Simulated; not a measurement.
# Ca2Os2O6, PBE +U: a self-consistent calculation at fixed positions

Program: an electronic-structure code (development build), plane waves with its own PAW datasets. The cell is a known structure type with other elements put in, at an estimated volume. It was generated, and needn't be a real material. It carries a charge of +1 e.

## Input

Lengths are in Å, energies in eV and positions fractional. Keys for the starting density, mixing and convergence are left out.

```yaml
crystal:
  lattice:
    - [3.11058101, 0.0, 0.0]
    - [1.55529001, -4.87801499, 0.0]
    - [0.0, 0.0, -7.21831525]
  symmetry: { detect: false, time_reversal: true }
  atoms:
    - { symbol: Ca, position: [0.7502, 0.4996, 0.75] }
    - { symbol: Ca, position: [0.2498, 0.5004, 0.25] }
    - { symbol: Os, position: [0.0, 0.0, 0.0], spin: 2.0 }
    - { symbol: Os, position: [0.0, 0.0, 0.5], spin: 2.0 }
    - { symbol: O, position: [0.0756, 0.8488, 0.75] }
    - { symbol: O, position: [0.9244, 0.1512, 0.25] }
    - { symbol: O, position: [0.3724, 0.2552, 0.5505] }
    - { symbol: O, position: [0.6276, 0.7448, 0.0505] }
    - { symbol: O, position: [0.6276, 0.7448, 0.4495] }
    - { symbol: O, position: [0.3724, 0.2552, 0.9495] }
kpoints:
  mp_grid: { grid: [6, 4, 3], shift: [0.0, 0.0, 0.0] }
magnetization:
  spin_polarized: true
scf:
  occupations: { method: fermi_dirac }
  lower_state_search: standard
hamiltonian:
  pseudopotentials: { kind: paw }
  xc: pbe
  hubbard:
    projectors: all-electron-ortho-atomic
    sites:
      - { species: Os, l: d, u_eff: 0.77 }
      - { species: O, l: p, u_eff: 0.0 }
    v: [{ species: [Os, O], l: [d, p], v: 0.25, r_cut: 2.339 }]
total_charge: 1
basis:
  ecutwfc: 420
```

## Result

- Free energy: -29822.5099 eV per cell, -2982.2510 eV per atom (its zero depends on the PAW datasets)
- Energy extrapolated to zero smearing: -29822.4251 eV per cell
- Valence electrons: 87
- k-points at the start of the run: 38
- Spin: collinear
- Total spin moment of the cell: about 0.0 μB

Electrons near each atom are the smooth valence density's integral over a sphere (radii in Å: Ca 1.40, Os 1.40, O 0.95). The spheres may overlap, only waves up to 11 Å⁻¹ are summed, and the values aren't ionic charges. The spin moments are the program's own, from other spheres that don't overlap.

| Atom | Electrons | Spin moment, μB |
|---|---|---|
| Ca 1 | 8.64 | 0.00 |
| Ca 2 | 8.64 | 0.00 |
| Os 3 | 15.30 | 0.65 |
| Os 4 | 15.30 | -0.65 |
| O 5 | 5.78 | 0.00 |
| O 6 | 5.78 | 0.00 |
| O 7 | 5.70 | -0.07 |
| O 8 | 5.70 | 0.07 |
| O 9 | 5.70 | -0.07 |
| O 10 | 5.70 | 0.07 |

Long-wave Fourier components of the smooth valence density, as the integral over the cell of the density times exp(-iG·r), in electrons:

| h k l | d, Å | Re | Im |
|---|---|---|---|
| 0 1 0 | 4.878 | 15.1 | 0.00 |
| 0 1 1 | 4.042 | -1.82 | 0.00 |
| 0 1 -1 | 4.042 | 1.82 | 0.00 |
| 0 0 2 | 3.609 | 13.8 | 0.00 |
| 1 0 0 | 2.964 | 13.2 | 0.00 |
| 1 1 0 | 2.964 | 13.2 | 0.00 |
| 0 1 2 | 2.901 | 22.6 | 0.00 |
| 0 1 -2 | 2.901 | 22.6 | 0.00 |
| 1 0 1 | 2.741 | -2.88 | 0.00 |
| 1 0 -1 | 2.741 | 2.88 | 0.00 |
| 1 1 1 | 2.741 | 2.88 | 0.00 |
| 1 1 -1 | 2.741 | -2.88 | 0.00 |
| 0 2 0 | 2.439 | 5.58 | 0.00 |
| 0 2 1 | 2.311 | -7.00 | 0.00 |

This state isn't known to be the ground state.
